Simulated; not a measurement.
# NAuCa3, PBE: a self-consistent calculation at fixed positions

Program: an electronic-structure code (development build), plane waves with its own PAW datasets. The cell matches entry 1510068 of the Crystallography Open Database, at 0.983 times its volume per atom.

## Input

Lengths are in Å, energies in eV and positions fractional. Keys for the starting density, mixing and convergence are left out.

```yaml
crystal:
  lattice:
    - [4.793543, 0.0, 0.0]
    - [0.0, 4.793543, 0.0]
    - [0.0, 0.0, 4.793543]
  atoms:
    - { symbol: "N", position: [0.5, 0.5, 0.5] }
    - { symbol: Au, position: [0.0, 0.0, 0.0] }
    - { symbol: Ca, position: [0.0, 0.5, 0.5] }
    - { symbol: Ca, position: [0.5, 0.0, 0.5] }
    - { symbol: Ca, position: [0.5, 0.5, 0.0] }
kpoints:
  mp_grid: { grid: [4, 4, 4], shift: [0.5, 0.5, 0.5] }
magnetization:
  spin_polarized: false
scf:
  occupations: { method: gaussian, width: 0.0194 }
  lower_state_search: "off"
hamiltonian:
  pseudopotentials: { kind: paw }
  xc: pbe
basis:
  ecutwfc: 420
```

## Result

- Free energy: -18987.7048 eV per cell, -3797.5410 eV per atom (its zero depends on the PAW datasets)
- Energy extrapolated to zero smearing: -18987.7030 eV per cell
- Valence electrons: 54
- k-points at the start of the run: 4
- Spin: not polarised

Electrons near each atom are the smooth valence density's integral over a sphere (radii in Å: N 1.02, Au 1.40, Ca 1.40). The spheres may overlap, only waves up to 11 Å⁻¹ are summed, and the values aren't ionic charges.

| Atom | Electrons |
|---|---|
| N 1 | 4.79 |
| Au 2 | 17.77 |
| Ca 3 | 8.57 |
| Ca 4 | 8.57 |
| Ca 5 | 8.57 |

Long-wave Fourier components of the smooth valence density, as its integral over the cell times exp(-iG·r), in electrons:

| h k l | d, Å | Re | Im |
|---|---|---|---|
| 0 0 1 | 4.793 | 3.45 | 0.00 |
| 0 1 0 | 4.793 | 3.45 | 0.00 |
| 1 0 0 | 4.793 | 3.45 | 0.00 |
| 0 1 1 | 3.389 | 10.7 | 0.00 |
| 0 1 -1 | 3.389 | 10.7 | 0.00 |
| 1 0 1 | 3.389 | 10.7 | 0.00 |
| 1 0 -1 | 3.389 | 10.7 | 0.00 |
| 1 1 0 | 3.389 | 10.7 | 0.00 |
| 1 -1 0 | 3.389 | 10.7 | 0.00 |
| 1 1 1 | 2.768 | 23.3 | 0.00 |
| 1 1 -1 | 2.768 | 23.3 | 0.00 |
| 1 -1 1 | 2.768 | 23.3 | 0.00 |
| 1 -1 -1 | 2.768 | 23.3 | 0.00 |
| 0 0 2 | 2.397 | 25.6 | 0.00 |

This state isn't known to be the ground state.
